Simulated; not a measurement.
# Ga2Sc3S8NaI, r2SCAN: a self-consistent calculation at fixed positions

Program: an electronic-structure code (development build), plane waves with its own PAW datasets. The cell is a crystal's, with a point defect. It was generated, and needn't be a real material.

## Input

Lengths are in Å, energies in eV and positions fractional. Keys for the starting density, mixing and convergence are left out.

```yaml
crystal:
  lattice:
    - [3.964151, 7.290549, 0.054957]
    - [-3.960891, 7.288667, -0.033892]
    - [0.071163, 0.009741, 6.441532]
  atoms:
    - { symbol: Ga, position: [0.677222, 0.659493, 0.386972] }
    - { symbol: Ga, position: [0.341693, 0.342032, 0.627615] }
    - { symbol: Sc, position: [0.48782, 0.512331, 0.019448] }
    - { symbol: Sc, position: [0.006501, 0.510725, 0.01733] }
    - { symbol: Sc, position: [0.510905, 0.008515, 0.005093] }
    - { symbol: S, position: [0.642313, 0.690159, 0.800798] }
    - { symbol: S, position: [0.330677, 0.333213, 0.24075] }
    - { symbol: S, position: [0.353133, 0.843706, 0.21285] }
    - { symbol: S, position: [0.83504, 0.345285, 0.248458] }
    - { symbol: S, position: [0.814937, 0.830651, 0.237226] }
    - { symbol: S, position: [0.169913, 0.153394, 0.765275] }
    - { symbol: S, position: [0.180394, 0.637445, 0.740365] }
    - { symbol: S, position: [0.660514, 0.156126, 0.768848] }
    - { symbol: Na, position: [0.997472, 0.003611, 0.521882] }
    - { symbol: I, position: [0.561826, 0.43162, 0.45267] }
kpoints:
  mp_grid: { grid: [3, 3, 3], shift: [0.0, 0.0, 0.5] }
magnetization:
  spin_polarized: false
scf:
  occupations: { method: cold, width: 0.0231 }
  lower_state_search: "off"
hamiltonian:
  pseudopotentials: { kind: paw }
  xc: r2scan
total_charge: -1
basis:
  ecutwfc: 500
```

## Result

- Free energy: -30273.6275 eV per cell, -2018.2418 eV per atom (its zero depends on the PAW datasets)
- Energy extrapolated to zero smearing: -30273.6276 eV per cell
- Valence electrons: 134
- k-points at the start of the run: 14
- Spin: not polarised

Electrons near each atom are the smooth valence density's integral over a sphere (radii in Å: Ga 1.40, Sc 1.40, S 1.32, Na 1.40, I 1.40). The spheres may overlap, only waves up to 11 Å⁻¹ are summed, and the values aren't ionic charges.

| Atom | Electrons |
|---|---|
| Ga 1 | 12.01 |
| Ga 2 | 12.25 |
| Sc 3 | 9.33 |
| Sc 4 | 9.26 |
| Sc 5 | 9.38 |
| S 6 | 5.31 |
| S 7 | 5.40 |
| S 8 | 5.32 |
| S 9 | 5.49 |
| S 10 | 5.34 |
| S 11 | 5.17 |
| S 12 | 5.42 |
| S 13 | 5.37 |
| Na 14 | 8.20 |
| I 15 | 15.49 |

Long-wave Fourier components of the smooth valence density, as its integral over the cell times exp(-iG·r), in electrons:

| h k l | d, Å | Re | Im |
|---|---|---|---|
| 1 1 0 | 7.290 | 0.39 | 2.65 |
| 1 0 0 | 6.963 | -29.3 | 5.71 |
| 0 1 0 | 6.961 | -27.3 | -5.33 |
| 0 0 1 | 6.440 | -7.10 | -4.96 |
| 1 1 1 | 4.833 | -36.5 | -1.34 |
| 1 1 -1 | 4.819 | -8.11 | 0.68 |
| 1 0 1 | 4.778 | 17.8 | -1.92 |
| 0 1 -1 | 4.771 | -5.72 | 0.29 |
| 0 1 1 | 4.685 | 16.3 | 13.4 |
| 1 0 -1 | 4.679 | -13.3 | -9.39 |
| 2 1 0 | 4.143 | 8.36 | 0.81 |
| 1 2 0 | 4.142 | 8.96 | -9.21 |
| 1 -1 0 | 3.962 | 28.4 | -6.37 |
| 2 2 0 | 3.645 | 12.4 | -1.21 |

This state isn't known to be the ground state.
